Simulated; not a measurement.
# PtOs2Cl6, PBE: a self-consistent calculation at fixed positions

Program: an electronic-structure code (development build), plane waves with its own PAW datasets. The cell is a known structure type with other elements put in, at an estimated volume. It was generated, and needn't be a real material.

## Input

Lengths are in Å, energies in eV and positions fractional. Keys for the starting density, mixing and convergence are left out.

```yaml
crystal:
  lattice:
    - [0.0, 4.671155, 4.671155]
    - [4.671155, 0.0, 4.671155]
    - [4.671155, 4.671155, 0.0]
  atoms:
    - { symbol: Pt, position: [0.0, 0.0, 0.0] }
    - { symbol: Os, position: [0.25, 0.25, 0.25] }
    - { symbol: Os, position: [0.75, 0.75, 0.75] }
    - { symbol: Cl, position: [0.77, 0.23, 0.23] }
    - { symbol: Cl, position: [0.23, 0.77, 0.23] }
    - { symbol: Cl, position: [0.23, 0.77, 0.77] }
    - { symbol: Cl, position: [0.77, 0.23, 0.77] }
    - { symbol: Cl, position: [0.23, 0.23, 0.77] }
    - { symbol: Cl, position: [0.77, 0.77, 0.23] }
kpoints:
  mp_grid: { grid: [4, 4, 4], shift: [0.0, 0.0, 0.0] }
magnetization:
  spin_polarized: false
scf:
  occupations: { method: fermi_dirac }
  lower_state_search: "off"
hamiltonian:
  pseudopotentials: { kind: paw }
  xc: pbe
basis:
  ecutwfc: 420
```

## Result

- Free energy: -41754.8891 eV per cell, -4639.4321 eV per atom (its zero depends on the PAW datasets)
- Energy extrapolated to zero smearing: -41754.4714 eV per cell
- Valence electrons: 92
- k-points at the start of the run: 8
- Spin: not polarised

Electrons near each atom are the smooth valence density's integral over a sphere (radii in Å: Pt 1.40, Os 1.40, Cl 1.28). The spheres may overlap, only waves up to 11 Å⁻¹ are summed, and the values aren't ionic charges.

| Atom | Electrons |
|---|---|
| Pt 1 | 18.17 |
| Os 2 | 14.10 |
| Os 3 | 14.10 |
| Cl 4 | 6.34 |
| Cl 5 | 6.34 |
| Cl 6 | 6.34 |
| Cl 7 | 6.34 |
| Cl 8 | 6.34 |
| Cl 9 | 6.34 |

Long-wave Fourier components of the smooth valence density, as its integral over the cell times exp(-iG·r), in electrons:

| h k l | d, Å | Re | Im |
|---|---|---|---|
| 0 0 1 | 5.394 | 19.3 | 0.00 |
| 0 1 0 | 5.394 | 19.3 | 0.00 |
| 1 0 0 | 5.394 | 19.3 | 0.00 |
| 1 1 1 | 5.394 | 19.3 | 0.00 |
| 0 1 1 | 4.671 | 0.10 | 0.00 |
| 1 0 1 | 4.671 | 0.10 | 0.00 |
| 1 1 0 | 4.671 | 0.10 | 0.00 |
| 1 2 1 | 3.303 | 23.9 | 0.00 |
| 2 1 1 | 3.303 | 23.9 | 0.00 |
| 0 1 -1 | 3.303 | 23.9 | 0.00 |
| 1 0 -1 | 3.303 | 23.9 | 0.00 |
| 1 1 2 | 3.303 | 23.9 | 0.00 |
| 1 -1 0 | 3.303 | 23.9 | 0.00 |
| 0 1 2 | 2.817 | 9.35 | 0.00 |

This state isn't known to be the ground state.
